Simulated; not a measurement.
# Zr10, PBE: a self-consistent calculation at fixed positions

Program: an electronic-structure code (development build), plane waves with its own PAW datasets. The cell is a slab in vacuum. It was generated, and needn't be a real material.

## Input

Lengths are in Å, energies in eV and positions fractional. Keys for the starting density, mixing and convergence are left out.

```yaml
crystal:
  lattice:
    - [3.153112, 0.0, 0.0]
    - [-1.055904, -2.975799, 0.0]
    - [0.0, 0.0, 34.330008]
  atoms:
    - { symbol: Zr, position: [0.751154, 0.237706, 0.041937] }
    - { symbol: Zr, position: [0.259925, 0.72995, 0.117076] }
    - { symbol: Zr, position: [0.731455, 0.280878, 0.186013] }
    - { symbol: Zr, position: [0.248623, 0.733429, 0.26205] }
    - { symbol: Zr, position: [0.759991, 0.266573, 0.333911] }
    - { symbol: Zr, position: [0.259714, 0.779596, 0.411784] }
    - { symbol: Zr, position: [0.741317, 0.258773, 0.490265] }
    - { symbol: Zr, position: [0.258906, 0.785386, 0.563587] }
    - { symbol: Zr, position: [0.677548, 0.232407, 0.645409] }
    - { symbol: Zr, position: [0.224631, 0.746791, 0.710493] }
kpoints:
  mp_grid: { grid: [6, 6, 1], shift: [0.0, 0.0, 0.0] }
magnetization:
  spin_polarized: false
scf:
  occupations: { method: fermi_dirac }
  lower_state_search: "off"
hamiltonian:
  pseudopotentials: { kind: paw }
  xc: pbe
basis:
  ecutwfc: 420
```

## Result

- Free energy: -41835.7250 eV per cell, -4183.5725 eV per atom (its zero depends on the PAW datasets)
- Energy extrapolated to zero smearing: -41835.3844 eV per cell
- Valence electrons: 120
- k-points at the start of the run: 20
- Spin: not polarised

Electrons near each atom are the smooth valence density's integral over a sphere (radii in Å: Zr 1.40). The spheres may overlap, only waves up to 11 Å⁻¹ are summed, and the values aren't ionic charges.

| Atom | Electrons |
|---|---|
| Zr 1 | 9.96 |
| Zr 2 | 10.07 |
| Zr 3 | 10.08 |
| Zr 4 | 10.05 |
| Zr 5 | 10.03 |
| Zr 6 | 9.97 |
| Zr 7 | 10.01 |
| Zr 8 | 9.99 |
| Zr 9 | 10.09 |
| Zr 10 | 10.09 |

Long-wave Fourier components of the smooth valence density, as its integral over the cell times exp(-iG·r), in electrons:

| h k l | d, Å | Re | Im |
|---|---|---|---|
| 0 0 1 | 34.330 | -25.1 | -25.6 |
| 0 0 2 | 17.165 | -2.46 | -27.4 |
| 0 0 3 | 11.443 | 8.41 | -8.90 |
| 0 0 4 | 8.582 | -0.82 | 1.59 |
| 0 0 5 | 6.866 | -10.1 | -5.25 |
| 0 0 6 | 5.722 | 3.66 | -10.3 |
| 0 0 7 | 4.904 | 5.05 | -0.84 |
| 0 0 8 | 4.291 | -4.59 | -5.12 |
| 0 0 9 | 3.814 | -3.95 | -4.82 |
| 0 0 10 | 3.433 | -1.94 | -6.61 |
| 0 0 11 | 3.121 | -1.53 | -5.92 |
| 0 1 0 | 2.976 | -0.12 | -0.12 |
| 1 0 0 | 2.972 | -3.24 | -0.55 |
| 0 1 1 | 2.965 | -4.99 | -0.32 |

This state isn't known to be the ground state.
